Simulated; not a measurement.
# Ti5B8Tl, a composed functional: a self-consistent calculation at fixed positions

Program: an electronic-structure code (development build), plane waves with its own PAW datasets. The cell is a known structure type with other elements put in, at an estimated volume. It was generated, and needn't be a real material.

## Input

Lengths are in Å, energies in eV and positions fractional. Keys for the starting density, mixing and convergence are left out.

```yaml
crystal:
  lattice:
    - [0.0, 2.866604, 0.0]
    - [7.508896, -1.433302, 0.0]
    - [1.778408, 0.0, -7.064498]
  atoms:
    - { symbol: Ti, position: [0.154, 0.308, 0.5061] }
    - { symbol: Ti, position: [0.846, 0.692, 0.4939] }
    - { symbol: Ti, position: [0.7919, 0.5838, 0.849] }
    - { symbol: Ti, position: [0.2081, 0.4162, 0.151] }
    - { symbol: B, position: [0.6606, 0.3212, 0.9993] }
    - { symbol: B, position: [0.3394, 0.6788, 0.0007] }
    - { symbol: B, position: [0.9268, 0.8536, 0.6767] }
    - { symbol: B, position: [0.0732, 0.1464, 0.3233] }
    - { symbol: Ti, position: [0.5, 0.0, 0.5] }
    - { symbol: B, position: [0.2584, 0.5168, 0.6618] }
    - { symbol: B, position: [0.7416, 0.4832, 0.3382] }
    - { symbol: B, position: [0.586, 0.172, 0.6838] }
    - { symbol: B, position: [0.414, 0.828, 0.3162] }
    - { symbol: Tl, position: [0.0, 0.0, 0.0] }
kpoints:
  mp_grid: { grid: [6, 3, 3], shift: [0.5, 0.0, 0.0] }
magnetization:
  spin_polarized: false
scf:
  occupations: { method: fermi_dirac, width: 0.013 }
  lower_state_search: "off"
hamiltonian:
  pseudopotentials: { kind: paw }
  xc:
    exchange: { pbe: { weight: 1.0, kappa: 0.836, mu: 0.2486 } }
    correlation: { pbe: { weight: 1.0, beta: 0.0419 } }
basis:
  ecutwfc: 420
```

## Result

- Free energy: -25320.3366 eV per cell, -1808.5955 eV per atom (its zero depends on the PAW datasets)
- Energy extrapolated to zero smearing: -25320.3326 eV per cell
- Valence electrons: 97
- k-points at the start of the run: 27
- Spin: not polarised

Electrons near each atom are the smooth valence density's integral over a sphere (radii in Å: Ti 1.40, B 1.15, Tl 1.40). The spheres may overlap, only waves up to 11 Å⁻¹ are summed, and the values aren't ionic charges.

| Atom | Electrons |
|---|---|
| Ti 1 | 12.17 |
| Ti 2 | 12.17 |
| Ti 3 | 12.21 |
| Ti 4 | 12.21 |
| B 5 | 2.84 |
| B 6 | 2.84 |
| B 7 | 3.03 |
| B 8 | 3.03 |
| Ti 9 | 12.23 |
| B 10 | 3.02 |
| B 11 | 3.02 |
| B 12 | 2.85 |
| B 13 | 2.85 |
| Tl 14 | 11.38 |

Long-wave Fourier components of the smooth valence density, as its integral over the cell times exp(-iG·r), in electrons:

| h k l | d, Å | Re | Im |
|---|---|---|---|
| 0 1 0 | 7.282 | -6.15 | 0.00 |
| 0 0 1 | 7.064 | -10.5 | 0.00 |
| 0 1 1 | 5.832 | -12.3 | 0.00 |
| 0 1 -1 | 4.546 | 2.75 | 0.00 |
| 0 2 0 | 3.641 | 11.0 | 0.00 |
| 0 2 1 | 3.616 | 26.3 | 0.00 |
| 0 1 2 | 3.535 | 4.04 | 0.00 |
| 0 0 2 | 3.532 | 25.3 | 0.00 |
| 0 2 -1 | 2.956 | 2.23 | 0.00 |
| 0 2 2 | 2.916 | 12.0 | 0.00 |
| 0 1 -2 | 2.911 | 18.7 | 0.00 |
| 1 0 0 | 2.813 | 9.86 | 0.00 |
| 1 -1 0 | 2.813 | 9.87 | 0.00 |
| 1 0 1 | 2.656 | -4.16 | 0.00 |

This state isn't known to be the ground state.
